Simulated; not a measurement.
# SrCa, r2SCAN: a self-consistent calculation at fixed positions

Program: an electronic-structure code (development build), plane waves with its own PAW datasets. The cell is a known structure type with other elements put in, at an estimated volume. It was generated, and needn't be a real material.

## Input

Lengths are in Å, energies in eV and positions fractional. Keys for the starting density, mixing and convergence are left out.

```yaml
crystal:
  lattice:
    - [3.869329, 0.0, 0.0]
    - [0.0, 3.869329, 0.0]
    - [0.0, 0.0, 3.869329]
  atoms:
    - { symbol: Sr, position: [0.5, 0.5, 0.5] }
    - { symbol: Ca, position: [0.0, 0.0, 0.0] }
kpoints:
  mp_grid: { grid: [5, 5, 5], shift: [0.5, 0.5, 0.5] }
magnetization:
  spin_polarized: false
scf:
  occupations: { method: cold, width: 0.0192 }
  lower_state_search: "off"
hamiltonian:
  pseudopotentials: { kind: paw }
  xc: r2scan
basis:
  ecutwfc: 500
```

## Result

- Free energy: -5375.2827 eV per cell, -2687.6413 eV per atom (its zero depends on the PAW datasets)
- Energy extrapolated to zero smearing: -5375.2825 eV per cell
- Valence electrons: 20
- k-points at the start of the run: 10
- Spin: not polarised

Electrons near each atom are the smooth valence density's integral over a sphere (radii in Å: Sr 1.40, Ca 1.40). The spheres may overlap, only waves up to 11 Å⁻¹ are summed, and the values aren't ionic charges.

| Atom | Electrons |
|---|---|
| Sr 1 | 8.22 |
| Ca 2 | 8.60 |

Long-wave Fourier components of the smooth valence density, as its integral over the cell times exp(-iG·r), in electrons:

| h k l | d, Å | Re | Im |
|---|---|---|---|
| 0 0 1 | 3.869 | 0.77 | 0.00 |
| 0 1 0 | 3.869 | 0.77 | 0.00 |
| 1 0 0 | 3.869 | 0.77 | 0.00 |
| 0 1 1 | 2.736 | 9.20 | 0.00 |
| 0 1 -1 | 2.736 | 9.20 | 0.00 |
| 1 0 1 | 2.736 | 9.20 | 0.00 |
| 1 0 -1 | 2.736 | 9.20 | 0.00 |
| 1 1 0 | 2.736 | 9.20 | 0.00 |
| 1 -1 0 | 2.736 | 9.20 | 0.00 |
| 1 1 1 | 2.234 | 1.19 | 0.00 |
| 1 1 -1 | 2.234 | 1.19 | 0.00 |
| 1 -1 1 | 2.234 | 1.19 | 0.00 |
| 1 -1 -1 | 2.234 | 1.19 | 0.00 |
| 0 0 2 | 1.935 | 5.71 | 0.00 |

This state isn't known to be the ground state.
